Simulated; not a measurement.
# P2Co2Nb7, PBE: a self-consistent calculation at fixed positions

Program: an electronic-structure code (development build), plane waves with its own PAW datasets. The cell is a crystal's, with a point defect. It was generated, and needn't be a real material.

## Input

Lengths are in Å, energies in eV and positions fractional. Keys for the starting density, mixing and convergence are left out.

```yaml
crystal:
  lattice:
    - [6.145668, 0.025054, -0.024376]
    - [0.025054, 5.890791, -0.053096]
    - [-0.019906, -0.043358, 5.024028]
  atoms:
    - { symbol: P, position: [0.48767, 0.507447, 0.244159] }
    - { symbol: P, position: [0.493315, 0.506715, 0.736179] }
    - { symbol: Co, position: [0.999965, 0.002581, 0.249895] }
    - { symbol: Co, position: [0.005212, 0.997312, 0.740868] }
    - { symbol: Nb, position: [0.149626, 0.664972, 0.011943] }
    - { symbol: Nb, position: [0.833578, 0.335085, 0.015698] }
    - { symbol: Nb, position: [0.674691, 0.847694, 0.989375] }
    - { symbol: Nb, position: [0.163515, 0.341357, 0.508542] }
    - { symbol: Nb, position: [0.337861, 0.835804, 0.500779] }
    - { symbol: Nb, position: [0.828708, 0.662197, 0.500679] }
    - { symbol: Nb, position: [0.664466, 0.168262, 0.4952] }
kpoints:
  mp_grid: { grid: [3, 3, 4], shift: [0.0, 0.0, 0.0] }
magnetization:
  spin_polarized: false
scf:
  occupations: { method: fermi_dirac }
  lower_state_search: "off"
hamiltonian:
  pseudopotentials: { kind: paw }
  xc: pbe
basis:
  ecutwfc: 420
```

## Result

- Free energy: -43631.8134 eV per cell, -3966.5285 eV per atom (its zero depends on the PAW datasets)
- Energy extrapolated to zero smearing: -43631.6437 eV per cell
- Valence electrons: 135
- k-points at the start of the run: 19
- Spin: not polarised

Electrons near each atom are the smooth valence density's integral over a sphere (radii in Å: P 1.39, Co 1.39, Nb 1.40). The spheres may overlap, only waves up to 11 Å⁻¹ are summed, and the values aren't ionic charges.

| Atom | Electrons |
|---|---|
| P 1 | 5.16 |
| P 2 | 5.20 |
| Co 3 | 17.27 |
| Co 4 | 17.22 |
| Nb 5 | 11.52 |
| Nb 6 | 11.52 |
| Nb 7 | 11.43 |
| Nb 8 | 11.44 |
| Nb 9 | 11.58 |
| Nb 10 | 11.55 |
| Nb 11 | 11.53 |

Long-wave Fourier components of the smooth valence density, as its integral over the cell times exp(-iG·r), in electrons:

| h k l | d, Å | Re | Im |
|---|---|---|---|
| 1 0 0 | 6.145 | 30.1 | 9.72 |
| 0 1 0 | 5.890 | 18.2 | 9.13 |
| 0 0 1 | 5.023 | -11.2 | -0.80 |
| 1 1 0 | 4.270 | 24.5 | 0.96 |
| 1 -1 0 | 4.235 | 11.1 | 7.40 |
| 1 0 -1 | 3.904 | 4.58 | 8.59 |
| 1 0 1 | 3.874 | 5.91 | 7.05 |
| 0 1 -1 | 3.856 | -2.87 | 6.19 |
| 0 1 1 | 3.789 | -4.84 | 7.49 |
| 1 1 -1 | 3.283 | 5.89 | 3.42 |
| 1 -1 1 | 3.249 | -4.06 | 7.36 |
| 1 -1 -1 | 3.226 | -4.28 | 3.57 |
| 1 1 1 | 3.224 | 5.92 | 0.13 |
| 2 0 0 | 3.073 | 5.95 | -6.66 |

This state isn't known to be the ground state.
